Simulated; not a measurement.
# Ge2Mn2Tb, r2SCAN: a self-consistent calculation at fixed positions

Program: an electronic-structure code (development build), plane waves with its own PAW datasets. The cell is a known structure type with other elements put in, at an estimated volume. It was generated, and needn't be a real material.

## Input

Lengths are in Å, energies in eV and positions fractional. Keys for the starting density, mixing and convergence are left out.

```yaml
crystal:
  lattice:
    - [0.0, 4.02172659, 0.0]
    - [4.02172659, 0.0, 0.0]
    - [2.0108628, 2.0108628, -5.38306494]
  atoms:
    - { symbol: Ge, position: [0.378, 0.378, 0.244] }
    - { symbol: Ge, position: [0.622, 0.622, 0.756] }
    - { symbol: Mn, position: [0.75, 0.25, 0.5] }
    - { symbol: Mn, position: [0.25, 0.75, 0.5] }
    - { symbol: Tb, position: [0.0, 0.0, 0.0] }
kpoints:
  mp_grid: { grid: [5, 5, 4], shift: [0.0, 0.0, 0.0] }
magnetization:
  spin_polarized: false
scf:
  occupations: { method: fermi_dirac, width: 0.0171 }
hamiltonian:
  pseudopotentials: { kind: paw }
  xc: r2scan
basis:
  ecutwfc: 500
```

## Result

- Free energy: -26365.5458 eV per cell, -5273.1092 eV per atom (its zero depends on the PAW datasets)
- Energy extrapolated to zero smearing: -26365.5408 eV per cell
- Valence electrons: 77
- k-points at the start of the run: 51 (the crystal's symmetry wasn't imposed)
- Spin: not polarised

Electrons near each atom are the smooth valence density's integral over a sphere (radii in Å: Ge 1.40, Mn 1.40, Tb 1.40). The spheres may overlap, only waves up to 11 Å⁻¹ are summed, and the values aren't ionic charges.

| Atom | Electrons |
|---|---|
| Ge 1 | 13.36 |
| Ge 2 | 13.36 |
| Mn 3 | 14.65 |
| Mn 4 | 14.65 |
| Tb 5 | 16.78 |

Long-wave Fourier components of the smooth valence density, as its integral over the cell times exp(-iG·r), in electrons:

| h k l | d, Å | Re | Im |
|---|---|---|---|
| 0 0 1 | 5.383 | -9.88 | 0.00 |
| 0 1 0 | 3.767 | -2.21 | 0.00 |
| 1 0 0 | 3.767 | -2.21 | 0.00 |
| 0 1 1 | 3.767 | -2.21 | 0.00 |
| 1 0 1 | 3.767 | -2.21 | 0.00 |
| 1 -1 0 | 2.844 | 9.80 | 0.00 |
| 1 1 1 | 2.844 | 9.79 | 0.00 |
| 0 0 2 | 2.692 | 11.6 | 0.00 |
| 0 1 -1 | 2.678 | 22.6 | 0.00 |
| 1 0 -1 | 2.678 | 22.6 | 0.00 |
| 0 1 2 | 2.678 | 22.6 | 0.00 |
| 1 0 2 | 2.678 | 22.6 | 0.00 |
| 1 1 0 | 2.514 | 28.9 | 0.00 |
| 1 -1 1 | 2.514 | 28.9 | 0.00 |

This state isn't known to be the ground state.
